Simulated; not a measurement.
# Be2Co2, PBE: a self-consistent calculation at fixed positions

Program: an electronic-structure code (development build), plane waves with its own PAW datasets. The cell is a known structure type with other elements put in, then strained and with its atoms displaced. It was generated, and needn't be a real material.

## Input

Lengths are in Å, energies in eV and positions fractional. Keys for the starting density, mixing and convergence are left out.

```yaml
crystal:
  lattice:
    - [1.4573, 2.527473, -0.052267]
    - [-1.430571, 2.51204, -0.103255]
    - [0.082731, -0.14569, 4.613899]
  atoms:
    - { symbol: Be, position: [0.335924, 0.342184, 0.004253] }
    - { symbol: Be, position: [0.67472, 0.664995, 0.492524] }
    - { symbol: Co, position: [0.329596, 0.334589, 0.38286] }
    - { symbol: Co, position: [0.676821, 0.657748, 0.881456] }
kpoints:
  mp_grid: { grid: [7, 7, 4], shift: [0.0, 0.0, 0.5] }
magnetization:
  spin_polarized: false
scf:
  occupations: { method: fermi_dirac }
  lower_state_search: "off"
hamiltonian:
  pseudopotentials: { kind: paw }
  xc: pbe
basis:
  ecutwfc: 420
```

## Result

- Free energy: -10430.1382 eV per cell, -2607.5345 eV per atom (its zero depends on the PAW datasets)
- Energy extrapolated to zero smearing: -10430.0933 eV per cell
- Valence electrons: 38
- k-points at the start of the run: 98
- Spin: not polarised

Electrons near each atom are the smooth valence density's integral over a sphere (radii in Å: Be 1.31, Co 1.39). The spheres may overlap, only waves up to 11 Å⁻¹ are summed, and the values aren't ionic charges.

| Atom | Electrons |
|---|---|
| Be 1 | 5.20 |
| Be 2 | 5.25 |
| Co 3 | 17.56 |
| Co 4 | 17.49 |

Long-wave Fourier components of the smooth valence density, as its integral over the cell times exp(-iG·r), in electrons:

| h k l | d, Å | Re | Im |
|---|---|---|---|
| 0 0 1 | 4.605 | -0.09 | 0.00 |
| 1 0 0 | 2.517 | -11.0 | 0.22 |
| 1 1 0 | 2.516 | -12.1 | -0.01 |
| 0 1 0 | 2.490 | -12.4 | -0.28 |
| 0 0 2 | 2.303 | 2.53 | 21.4 |
| 1 1 -1 | 2.268 | -12.2 | -13.1 |
| 0 1 -1 | 2.250 | 11.8 | 13.1 |
| 1 0 1 | 2.209 | -12.2 | 13.5 |
| 1 0 -1 | 2.209 | 12.8 | 13.0 |
| 1 1 1 | 2.152 | 11.9 | -12.6 |
| 0 1 1 | 2.136 | -11.9 | 12.1 |
| 1 1 -2 | 1.754 | -0.82 | 8.78 |
| 0 1 -2 | 1.746 | -1.00 | 8.77 |
| 1 0 2 | 1.699 | -0.82 | -7.71 |

This state isn't known to be the ground state.
